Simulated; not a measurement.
# Mn2Cs2C6N6, a composed functional: a self-consistent calculation at fixed positions

Program: an electronic-structure code (development build), plane waves with its own PAW datasets. The cell is a slab in vacuum. It was generated, and needn't be a real material.

## Input

Lengths are in Å, energies in eV and positions fractional. Keys for the starting density, mixing and convergence are left out.

```yaml
crystal:
  lattice:
    - [10.514333, 0.0, 0.0]
    - [0.431955, -7.68852, 0.0]
    - [0.0, 0.0, 19.54053297]
  atoms:
    - { symbol: Mn, position: [0.081887, 0.088752, 0.4406587] }
    - { symbol: Mn, position: [0.592647, 0.087565, 0.43697578] }
    - { symbol: Cs, position: [0.335164, 0.593727, 0.43499325] }
    - { symbol: Cs, position: [0.835064, 0.587311, 0.44147522] }
    - { symbol: C, position: [0.412374, 0.094762, 0.44244106] }
    - { symbol: C, position: [0.092773, 0.395789, 0.56500675] }
    - { symbol: C, position: [0.773081, 0.084378, 0.43857577] }
    - { symbol: C, position: [0.591805, 0.267755, 0.51138966] }
    - { symbol: C, position: [0.586735, 0.90745, 0.50331342] }
    - { symbol: C, position: [0.075649, 0.765678, 0.5630166] }
    - { symbol: "N", position: [0.292223, 0.088004, 0.43667903] }
    - { symbol: "N", position: [0.08103, 0.277051, 0.52254326] }
    - { symbol: "N", position: [0.883769, 0.093977, 0.43718674] }
    - { symbol: "N", position: [0.585882, 0.381784, 0.55296038] }
    - { symbol: "N", position: [0.579322, 0.791702, 0.55269413] }
    - { symbol: "N", position: [0.084828, 0.891817, 0.51709958] }
kpoints:
  mp_grid: { grid: [2, 3, 1], shift: [0.0, 0.5, 0.0] }
magnetization:
  spin_polarized: false
scf:
  occupations: { method: gaussian, width: 0.0449 }
  lower_state_search: "off"
hamiltonian:
  pseudopotentials: { kind: paw }
  xc: { exchange: { slater: 0.29, b88: 0.71 }, correlation: lda }
efield:
  axis: 3
  dipole_correction: true
  amplitude: 0.292
basis:
  ecutwfc: 420
```

## Result

- Free energy: -23005.2961 eV per cell, -1437.8310 eV per atom (its zero depends on the PAW datasets)
- Energy extrapolated to zero smearing: -23005.2836 eV per cell
- Valence electrons: 102
- k-points at the start of the run: 4
- Spin: not polarised

Electrons near each atom are the smooth valence density's integral over a sphere (radii in Å: Mn 1.40, Cs 1.40, C 1.06, N 1.02). The spheres may overlap, only waves up to 11 Å⁻¹ are summed, and the values aren't ionic charges.

| Atom | Electrons |
|---|---|
| Mn 1 | 14.18 |
| Mn 2 | 15.34 |
| Cs 3 | 6.66 |
| Cs 4 | 6.66 |
| C 5 | 4.28 |
| C 6 | 4.10 |
| C 7 | 4.66 |
| C 8 | 4.48 |
| C 9 | 4.13 |
| C 10 | 3.81 |
| N 11 | 5.06 |
| N 12 | 5.12 |
| N 13 | 5.32 |
| N 14 | 5.14 |
| N 15 | 4.84 |
| N 16 | 4.95 |

Long-wave Fourier components of the smooth valence density, as its integral over the cell times exp(-iG·r), in electrons:

| h k l | d, Å | Re | Im |
|---|---|---|---|
| 0 0 1 | 19.541 | -94.5 | -16.0 |
| 1 0 0 | 10.498 | 0.17 | 1.38 |
| 0 0 2 | 9.770 | 74.1 | 28.0 |
| 1 0 1 | 9.248 | 0.51 | -0.57 |
| 1 0 -1 | 9.248 | -0.87 | -2.20 |
| 0 1 0 | 7.689 | 26.7 | -16.6 |
| 0 1 1 | 7.155 | -31.5 | 4.18 |
| 0 1 -1 | 7.155 | -18.5 | 26.8 |
| 1 0 2 | 7.152 | -1.00 | 0.09 |
| 1 0 -2 | 7.152 | 1.45 | 2.62 |
| 0 0 3 | 6.513 | -46.1 | -33.5 |
| 1 1 0 | 6.376 | 0.82 | 0.51 |
| 1 1 1 | 6.061 | -0.23 | -0.71 |
| 1 1 -1 | 6.061 | -1.33 | 0.20 |

This state isn't known to be the ground state.
